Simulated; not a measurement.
# Ge2Ag2V2, PBE: a self-consistent calculation at fixed positions

Program: an electronic-structure code (development build), plane waves with its own PAW datasets. The cell is a known structure type with other elements put in, then strained and with its atoms displaced. It was generated, and needn't be a real material.

## Input

Lengths are in Å, energies in eV and positions fractional. Keys for the starting density, mixing and convergence are left out.

```yaml
crystal:
  lattice:
    - [2.092484, 3.641076, 0.011855]
    - [-2.068601, 3.627287, -0.012534]
    - [0.042249, -0.000678, 7.185831]
  atoms:
    - { symbol: Ge, position: [0.326522, 0.354359, 0.435927] }
    - { symbol: Ge, position: [0.674371, 0.629882, 0.935077] }
    - { symbol: Ag, position: [0.328794, 0.316523, 0.973204] }
    - { symbol: Ag, position: [0.636397, 0.692134, 0.494084] }
    - { symbol: V, position: [0.992189, 0.01896, 0.260347] }
    - { symbol: V, position: [0.999897, 0.022896, 0.770976] }
kpoints:
  mp_grid: { grid: [5, 5, 3], shift: [0.0, 0.5, 0.0] }
magnetization:
  spin_polarized: false
scf:
  occupations: { method: fermi_dirac }
  lower_state_search: "off"
hamiltonian:
  pseudopotentials: { kind: paw }
  xc: pbe
basis:
  ecutwfc: 420
```

## Result

- Free energy: -29592.6992 eV per cell, -4932.1165 eV per atom (its zero depends on the PAW datasets)
- Energy extrapolated to zero smearing: -29592.5665 eV per cell
- Valence electrons: 92
- k-points at the start of the run: 38
- Spin: not polarised

Electrons near each atom are the smooth valence density's integral over a sphere (radii in Å: Ge 1.40, Ag 1.40, V 1.40). The spheres may overlap, only waves up to 11 Å⁻¹ are summed, and the values aren't ionic charges.

| Atom | Electrons |
|---|---|
| Ge 1 | 13.21 |
| Ge 2 | 13.30 |
| Ag 3 | 18.40 |
| Ag 4 | 18.37 |
| V 5 | 11.78 |
| V 6 | 11.86 |

Long-wave Fourier components of the smooth valence density, as its integral over the cell times exp(-iG·r), in electrons:

| h k l | d, Å | Re | Im |
|---|---|---|---|
| 0 0 1 | 7.186 | 0.52 | 2.28 |
| 1 1 0 | 3.634 | -4.84 | -3.68 |
| 1 0 0 | 3.621 | -7.14 | -1.26 |
| 0 1 0 | 3.601 | -6.07 | -2.87 |
| 0 0 2 | 3.593 | 23.8 | 24.9 |
| 1 0 1 | 3.247 | -1.18 | -5.91 |
| 1 1 -1 | 3.243 | -6.15 | 5.70 |
| 1 1 1 | 3.243 | 5.48 | 3.88 |
| 0 1 -1 | 3.232 | 2.60 | -9.24 |
| 1 0 -1 | 3.221 | 7.41 | -4.33 |
| 0 1 1 | 3.206 | -4.00 | -11.5 |
| 1 0 2 | 2.563 | -29.5 | -6.43 |
| 0 1 -2 | 2.556 | -33.3 | 9.32 |
| 1 1 -2 | 2.555 | -28.7 | 4.41 |

This state isn't known to be the ground state.
